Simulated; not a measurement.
# Bi2YIO4, a composed functional: a self-consistent calculation at fixed positions

Program: an electronic-structure code (development build), plane waves with its own PAW datasets. The cell is strained, with displaced atoms. It was generated, and needn't be a real material.

## Input

Lengths are in Å, energies in eV and positions fractional. Keys for the starting density, mixing and convergence are left out.

```yaml
crystal:
  lattice:
    - [3.920471, -0.010374, 0.001915]
    - [-0.010374, 3.86457, -0.060653]
    - [0.004693, -0.148641, 9.862322]
  atoms:
    - { symbol: Bi, position: [0.47934, 0.482817, 0.729071] }
    - { symbol: Bi, position: [0.470457, 0.520509, 0.257608] }
    - { symbol: "Y", position: [0.044421, 0.012831, 0.008413] }
    - { symbol: I, position: [0.015209, 0.976126, 0.492719] }
    - { symbol: O, position: [0.500883, 0.983026, 0.857592] }
    - { symbol: O, position: [0.006759, 0.471878, 0.864103] }
    - { symbol: O, position: [0.492684, 0.959748, 0.14421] }
    - { symbol: O, position: [0.989275, 0.505466, 0.147261] }
kpoints:
  mp_grid: { grid: [5, 5, 2], shift: [0.0, 0.0, 0.5] }
magnetization:
  spin_polarized: false
scf:
  occupations: { method: fermi_dirac }
  lower_state_search: "off"
hamiltonian:
  pseudopotentials: { kind: paw }
  xc:
    exchange: { pbe: { weight: 1.0, kappa: 1.229, mu: 0.2693 } }
    correlation: pbesol
basis:
  ecutwfc: 420
```

## Result

- Free energy: -38797.3544 eV per cell, -4849.6693 eV per atom (its zero depends on the PAW datasets)
- Energy extrapolated to zero smearing: -38797.3544 eV per cell
- Valence electrons: 82
- k-points at the start of the run: 25
- Spin: not polarised

Electrons near each atom are the smooth valence density's integral over a sphere (radii in Å: Bi 1.40, Y 1.40, I 1.40, O 0.95). The spheres may overlap, only waves up to 11 Å⁻¹ are summed, and the values aren't ionic charges.

| Atom | Electrons |
|---|---|
| Bi 1 | 12.61 |
| Bi 2 | 12.82 |
| Y 3 | 8.91 |
| I 4 | 15.17 |
| O 5 | 5.66 |
| O 6 | 5.65 |
| O 7 | 5.76 |
| O 8 | 5.73 |

Long-wave Fourier components of the smooth valence density, as the integral over the cell of the density times exp(-iG·r), in electrons:

| h k l | d, Å | Re | Im |
|---|---|---|---|
| 0 0 1 | 9.859 | 6.20 | -1.65 |
| 0 0 2 | 4.929 | -5.34 | -1.15 |
| 1 0 0 | 3.920 | -0.59 | -6.20 |
| 0 1 0 | 3.863 | -0.66 | 2.58 |
| 1 0 1 | 3.644 | -4.14 | -1.50 |
| 1 0 -1 | 3.642 | -3.26 | 0.60 |
| 0 1 -1 | 3.635 | -7.22 | -1.08 |
| 0 1 1 | 3.560 | -0.05 | -1.93 |
| 0 0 3 | 3.286 | -17.8 | -0.74 |
| 0 1 -2 | 3.087 | 30.1 | -1.07 |
| 1 0 2 | 3.070 | 31.3 | 1.78 |
| 1 0 -2 | 3.067 | 31.1 | -1.84 |
| 0 1 2 | 2.996 | 31.4 | 2.35 |
| 1 -1 0 | 2.759 | 10.8 | 0.97 |

This state isn't known to be the ground state.
